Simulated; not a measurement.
# O3NbH, r2SCAN +U with spin-orbit coupling: a self-consistent calculation at fixed positions

Program: an electronic-structure code (development build), plane waves with its own PAW datasets. The cell is a known structure type with other elements put in, at an estimated volume. It was generated, and needn't be a real material.

## Input

Lengths are in Å, energies in eV and positions fractional. Keys for the starting density, mixing and convergence are left out.

```yaml
crystal:
  lattice:
    - [3.492458, 0.0, 0.0]
    - [0.0, 3.492458, 0.0]
    - [0.0, 0.0, 3.492458]
  atoms:
    - { symbol: O, position: [0.5, 0.5, 0.0] }
    - { symbol: O, position: [0.0, 0.5, 0.5] }
    - { symbol: O, position: [0.5, 0.0, 0.5] }
    - { symbol: Nb, position: [0.5, 0.5, 0.5], spin: 1, spin_axis: [1.0, 0.0, 0.0] }
    - { symbol: H, position: [0.0, 0.0, 0.0] }
kpoints:
  mp_grid: { grid: [5, 5, 5], shift: [0.0, 0.0, 0.0] }
magnetization:
  noncollinear: true
  spin_orbit: true
scf:
  occupations: { method: fermi_dirac }
hamiltonian:
  pseudopotentials: { kind: paw_fr }
  xc: r2scan
  hubbard:
    projectors: all-electron-ortho-atomic
    sites: [{ species: Nb, l: d, u_eff: 0.56 }]
basis:
  ecutwfc: 500
```

## Result

- Free energy: -6272.2779 eV per cell, -1254.4556 eV per atom (its zero depends on the PAW datasets)
- Energy extrapolated to zero smearing: -6272.2453 eV per cell
- Valence electrons: 32
- k-points at the start of the run: 18
- Spin: spinor wavefunctions
- Total spin moment of the cell: about (-1.4, 0.0, 0.0) μB

Electrons near each atom are the smooth valence density's integral over a sphere (radii in Å: O 0.95, Nb 1.40, H 0.66). The spheres may overlap, only waves up to 11 Å⁻¹ are summed, and the values aren't ionic charges. The spin moments are the program's own, under a smooth weight round each atom that overlaps its neighbours', so an atom can show some of a neighbour's spin and they needn't add up to the total.

| Atom | Electrons | Spin moment (x, y, z), μB |
|---|---|---|
| O 1 | 6.09 | -0.25, 0.00, 0.00 |
| O 2 | 6.09 | -0.25, 0.00, 0.00 |
| O 3 | 6.09 | -0.25, 0.00, 0.00 |
| Nb 4 | 15.01 | -0.21, 0.00, 0.00 |
| H 5 | 0.42 | -0.59, 0.00, 0.00 |

Eigenvalues of the Hubbard occupation matrices (spin and orbital together):

- Nb 4 4d: 0.28 0.28 0.28 0.28 0.28 0.29 0.38 0.38 0.40 0.40

Long-wave Fourier components of the smooth valence density, as its integral over the cell times exp(-iG·r), in electrons:

| h k l | d, Å | Re | Im |
|---|---|---|---|
| 0 0 1 | 3.493 | -12.0 | 0.00 |
| 0 1 0 | 3.493 | -12.0 | 0.00 |
| 1 0 0 | 3.493 | -12.0 | 0.00 |
| 0 1 1 | 2.470 | 1.80 | 0.00 |
| 0 1 -1 | 2.470 | 1.80 | 0.00 |
| 1 0 1 | 2.470 | 1.80 | 0.00 |
| 1 0 -1 | 2.470 | 1.80 | 0.00 |
| 1 1 0 | 2.470 | 1.80 | 0.00 |
| 1 -1 0 | 2.470 | 1.80 | 0.00 |
| 1 1 1 | 2.016 | 5.87 | 0.00 |
| 1 1 -1 | 2.016 | 5.87 | 0.00 |
| 1 -1 1 | 2.016 | 5.87 | 0.00 |
| 1 -1 -1 | 2.016 | 5.87 | 0.00 |
| 0 0 2 | 1.746 | 10.8 | 0.00 |

This state isn't known to be the ground state.
